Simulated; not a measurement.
# Co2Ag3Er, r2SCAN: a self-consistent calculation at fixed positions

Program: an electronic-structure code (development build), plane waves with its own PAW datasets. The cell is a known structure type with other elements put in, at an estimated volume. It was generated, and needn't be a real material.

## Input

Lengths are in Å, energies in eV and positions fractional. Keys for the starting density, mixing and convergence are left out.

```yaml
crystal:
  lattice:
    - [6.00289, 0.0, 0.0]
    - [3.001445, -5.204391, 0.0]
    - [0.07207, 0.0, -3.440725]
  atoms:
    - { symbol: Co, position: [0.333, 0.334, 0.0] }
    - { symbol: Co, position: [0.667, 0.666, 0.0] }
    - { symbol: Ag, position: [0.5, 0.5, 0.5] }
    - { symbol: Ag, position: [0.0, 0.5, 0.5] }
    - { symbol: Ag, position: [0.5, 0.0, 0.5] }
    - { symbol: Er, position: [0.0, 0.0, 0.0] }
kpoints:
  mp_grid: { grid: [4, 4, 5], shift: [0.0, 0.5, 0.5] }
magnetization:
  spin_polarized: false
scf:
  occupations: { method: fermi_dirac, width: 0.0332 }
  lower_state_search: standard
hamiltonian:
  pseudopotentials: { kind: paw }
  xc: r2scan
basis:
  ecutwfc: 500
```

## Result

- Free energy: -45167.1416 eV per cell, -7527.8569 eV per atom (its zero depends on the PAW datasets)
- Energy extrapolated to zero smearing: -45167.0801 eV per cell
- Valence electrons: 113
- k-points at the start of the run: 26
- Spin: not polarised

Electrons near each atom are the smooth valence density's integral over a sphere (radii in Å: Co 1.39, Ag 1.40, Er 1.40). The spheres may overlap, only waves up to 11 Å⁻¹ are summed, and the values aren't ionic charges.

| Atom | Electrons |
|---|---|
| Co 1 | 16.83 |
| Co 2 | 16.83 |
| Ag 3 | 18.36 |
| Ag 4 | 18.36 |
| Ag 5 | 18.36 |
| Er 6 | 19.83 |

Long-wave Fourier components of the smooth valence density, as its integral over the cell times exp(-iG·r), in electrons:

| h k l | d, Å | Re | Im |
|---|---|---|---|
| 0 1 0 | 5.204 | -13.2 | 0.00 |
| 1 0 0 | 5.199 | -13.1 | 0.00 |
| 1 1 0 | 5.199 | -13.1 | 0.00 |
| 0 0 1 | 3.441 | 1.31 | 0.00 |
| 1 2 0 | 3.004 | 27.1 | 0.00 |
| 1 -1 0 | 3.004 | 27.1 | 0.00 |
| 2 1 0 | 3.001 | 27.1 | 0.00 |
| 1 0 1 | 2.894 | 14.2 | 0.00 |
| 1 1 1 | 2.894 | 14.2 | 0.00 |
| 0 1 1 | 2.870 | 13.9 | 0.00 |
| 0 1 -1 | 2.870 | 13.9 | 0.00 |
| 1 0 -1 | 2.846 | 14.0 | 0.00 |
| 1 1 -1 | 2.846 | 14.0 | 0.00 |
| 0 2 0 | 2.602 | 35.3 | 0.00 |

This state isn't known to be the ground state.
